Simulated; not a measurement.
# Bi2Mg2Cs, PBE: a self-consistent calculation at fixed positions

Program: an electronic-structure code (development build), plane waves with its own PAW datasets. The cell is a known structure type with other elements put in, at an estimated volume. It was generated, and needn't be a real material.

## Input

Lengths are in Å, energies in eV and positions fractional. Keys for the starting density, mixing and convergence are left out.

```yaml
crystal:
  lattice:
    - [2.525997, 4.375151, 0.0]
    - [-2.525997, 4.375151, 0.0]
    - [0.0, 0.0, 8.54473]
  atoms:
    - { symbol: Bi, position: [0.3333, 0.3334, 0.2641] }
    - { symbol: Bi, position: [0.6667, 0.6666, 0.7359] }
    - { symbol: Mg, position: [0.3333, 0.3334, 0.6274] }
    - { symbol: Mg, position: [0.6667, 0.6666, 0.3726] }
    - { symbol: Cs, position: [0.0, 0.0, 0.0] }
kpoints:
  mp_grid: { grid: [4, 4, 2], shift: [0.0, 0.0, 0.0] }
magnetization:
  spin_polarized: false
scf:
  occupations: { method: fermi_dirac }
  lower_state_search: "off"
hamiltonian:
  pseudopotentials: { kind: paw }
  xc: pbe
basis:
  ecutwfc: 420
```

## Result

- Free energy: -34312.6131 eV per cell, -6862.5226 eV per atom (its zero depends on the PAW datasets)
- Energy extrapolated to zero smearing: -34312.5376 eV per cell
- Valence electrons: 59
- k-points at the start of the run: 14
- Spin: not polarised

Electrons near each atom are the smooth valence density's integral over a sphere (radii in Å: Bi 1.40, Mg 1.40, Cs 1.40). The spheres may overlap, only waves up to 11 Å⁻¹ are summed, and the values aren't ionic charges.

| Atom | Electrons |
|---|---|
| Bi 1 | 12.92 |
| Bi 2 | 12.92 |
| Mg 3 | 8.76 |
| Mg 4 | 8.76 |
| Cs 5 | 6.72 |

Long-wave Fourier components of the smooth valence density, as its integral over the cell times exp(-iG·r), in electrons:

| h k l | d, Å | Re | Im |
|---|---|---|---|
| 0 0 1 | 8.545 | -7.86 | 0.00 |
| 0 1 0 | 4.375 | -13.9 | 0.00 |
| 1 0 0 | 4.375 | -13.8 | 0.00 |
| 1 1 0 | 4.375 | -13.8 | 0.00 |
| 0 0 2 | 4.272 | -16.5 | 0.00 |
| 0 1 1 | 3.894 | 3.21 | 0.00 |
| 0 1 -1 | 3.894 | 18.5 | 0.00 |
| 1 0 1 | 3.894 | 3.20 | 0.00 |
| 1 0 -1 | 3.894 | 18.5 | 0.00 |
| 1 1 1 | 3.894 | 18.5 | 0.00 |
| 1 1 -1 | 3.894 | 3.20 | 0.00 |
| 0 1 2 | 3.057 | 1.41 | 0.00 |
| 0 1 -2 | 3.057 | 21.1 | 0.00 |
| 1 0 2 | 3.057 | 1.40 | 0.00 |

This state isn't known to be the ground state.
